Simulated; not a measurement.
# Tl3Lu, PBE: a self-consistent calculation at fixed positions

Program: an electronic-structure code (development build), plane waves with its own PAW datasets. The cell is strained, with displaced atoms. It was generated, and needn't be a real material.

## Input

Lengths are in Å, energies in eV and positions fractional. Keys for the starting density, mixing and convergence are left out.

```yaml
crystal:
  lattice:
    - [4.6499, -9.0e-05, 0.000518]
    - [-9.0e-05, 4.653967, -0.00333]
    - [0.000518, -0.00333, 4.65823]
  atoms:
    - { symbol: Tl, position: [0.982338, 0.484893, 0.499292] }
    - { symbol: Tl, position: [0.430312, 0.024636, 0.52763] }
    - { symbol: Tl, position: [0.531801, 0.445134, 0.052989] }
    - { symbol: Lu, position: [0.959757, 0.9745, 0.937845] }
kpoints:
  mp_grid: { grid: [4, 4, 4], shift: [0.0, 0.5, 0.5] }
magnetization:
  spin_polarized: false
scf:
  occupations: { method: fermi_dirac }
  lower_state_search: "off"
hamiltonian:
  pseudopotentials: { kind: paw }
  xc: pbe
basis:
  ecutwfc: 420
```

## Result

- Free energy: -49064.6296 eV per cell, -12266.1574 eV per atom (its zero depends on the PAW datasets)
- Energy extrapolated to zero smearing: -49064.6069 eV per cell
- Valence electrons: 64
- k-points at the start of the run: 32
- Spin: not polarised

Electrons near each atom are the smooth valence density's integral over a sphere (radii in Å: Tl 1.40, Lu 1.40). The spheres may overlap, only waves up to 11 Å⁻¹ are summed, and the values aren't ionic charges.

| Atom | Electrons |
|---|---|
| Tl 1 | 11.41 |
| Tl 2 | 11.42 |
| Tl 3 | 11.40 |
| Lu 4 | 22.85 |

Long-wave Fourier components of the smooth valence density, as its integral over the cell times exp(-iG·r), in electrons:

| h k l | d, Å | Re | Im |
|---|---|---|---|
| 0 0 1 | 4.658 | 9.09 | 6.42 |
| 0 1 0 | 4.654 | 11.3 | -2.38 |
| 1 0 0 | 4.650 | 11.5 | 4.10 |
| 0 1 -1 | 3.295 | 11.6 | -8.38 |
| 1 0 1 | 3.291 | 7.59 | 15.8 |
| 1 0 -1 | 3.291 | 8.92 | 0.04 |
| 0 1 1 | 3.290 | 8.07 | 12.5 |
| 1 -1 0 | 3.289 | 10.5 | -6.59 |
| 1 1 0 | 3.289 | 9.25 | 4.63 |
| 1 -1 1 | 2.688 | 29.6 | 5.37 |
| 1 1 -1 | 2.688 | 32.7 | 7.01 |
| 1 1 1 | 2.686 | 28.9 | 12.3 |
| 1 -1 -1 | 2.686 | 31.5 | -1.69 |
| 0 0 2 | 2.329 | 23.6 | 5.43 |

This state isn't known to be the ground state.
